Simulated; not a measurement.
# NbC4H12, r2SCAN: a self-consistent calculation at fixed positions

Program: an electronic-structure code (development build), plane waves with its own PAW datasets. The system is an isolated atom, molecule or cluster in a periodic box.

## Input

Lengths are in Å, energies in eV and positions fractional. Keys for the starting density, mixing and convergence are left out.

```yaml
crystal:
  lattice:
    - [13.345852, 0.0, 0.0]
    - [0.0, 13.317451, 0.0]
    - [0.0, 0.0, 13.069005]
  atoms:
    - { symbol: Nb, position: [0.525821152, 0.50043654, 0.524362179], spin: 1 }
    - { symbol: C, position: [0.528345204, 0.371635633, 0.631968308] }
    - { symbol: H, position: [0.468420984, 0.343730433, 0.659288547] }
    - { symbol: H, position: [0.570355568, 0.300898928, 0.595714934] }
    - { symbol: H, position: [0.578916786, 0.38220342, 0.693380888] }
    - { symbol: C, position: [0.588169242, 0.470331002, 0.354530907] }
    - { symbol: H, position: [0.548381841, 0.401868158, 0.321636776] }
    - { symbol: H, position: [0.581740574, 0.540143541, 0.306619112] }
    - { symbol: H, position: [0.658794861, 0.444410201, 0.3754211] }
    - { symbol: C, position: [0.621211727, 0.643949483, 0.596115712] }
    - { symbol: H, position: [0.595431587, 0.66234671, 0.663856623] }
    - { symbol: H, position: [0.699741419, 0.614115073, 0.597877468] }
    - { symbol: H, position: [0.612640396, 0.699101072, 0.545584561] }
    - { symbol: C, position: [0.355407971, 0.556287225, 0.510165038] }
    - { symbol: H, position: [0.300258581, 0.504490585, 0.541407829] }
    - { symbol: H, position: [0.340731518, 0.635159184, 0.542144436] }
    - { symbol: H, position: [0.328997316, 0.553793166, 0.433021499] }
kpoints:
  mp_grid: { grid: [1, 1, 1], shift: [0.0, 0.0, 0.0] }
magnetization:
  spin_polarized: true
scf:
  occupations: { method: fermi_dirac, width: 0.0277 }
hamiltonian:
  pseudopotentials: { kind: paw }
  xc: r2scan
total_charge: 1
basis:
  ecutwfc: 500
```

## Result

- Free energy: -5753.8412 eV per cell, -338.4612 eV per atom (its zero depends on the PAW datasets)
- Energy extrapolated to zero smearing: -5753.8412 eV per cell
- Valence electrons: 40
- k-points at the start of the run: 1
- Spin: collinear, with every site's spin moment under 0.01 μB

Electrons near each atom are the smooth valence density's integral over a sphere (radii in Å: Nb 1.40, C 1.06, H 0.66). The spheres may overlap, only waves up to 11 Å⁻¹ are summed, and the values aren't ionic charges.

| Atom | Electrons |
|---|---|
| Nb 1 | 10.85 |
| C 2 | 4.51 |
| H 3 | 1.05 |
| H 4 | 0.74 |
| H 5 | 0.89 |
| C 6 | 4.29 |
| H 7 | 0.80 |
| H 8 | 0.81 |
| H 9 | 0.93 |
| C 10 | 4.50 |
| H 11 | 1.01 |
| H 12 | 0.82 |
| H 13 | 0.99 |
| C 14 | 4.30 |
| H 15 | 0.86 |
| H 16 | 0.78 |
| H 17 | 0.89 |

Long-wave Fourier components of the smooth valence density, as its integral over the cell times exp(-iG·r), in electrons:

| h k l | d, Å | Re | Im |
|---|---|---|---|
| 1 0 0 | 13.346 | -32.1 | 5.99 |
| 0 1 0 | 13.318 | -32.7 | 1.36 |
| 0 0 1 | 13.069 | -31.8 | 5.62 |
| 1 1 0 | 9.427 | 26.3 | -2.98 |
| 1 -1 0 | 9.427 | 26.4 | -4.61 |
| 1 0 1 | 9.338 | 24.6 | -7.91 |
| 1 0 -1 | 9.338 | 26.2 | 1.71 |
| 0 1 1 | 9.328 | 26.0 | -4.91 |
| 0 1 -1 | 9.328 | 26.8 | -0.15 |
| 1 1 1 | 7.646 | -22.1 | 2.55 |
| 1 1 -1 | 7.646 | -20.3 | 1.65 |
| 1 -1 1 | 7.646 | -21.1 | 4.87 |
| 1 -1 -1 | 7.646 | -21.3 | -2.82 |
| 2 0 0 | 6.673 | 15.5 | -11.3 |

This state isn't known to be the ground state.
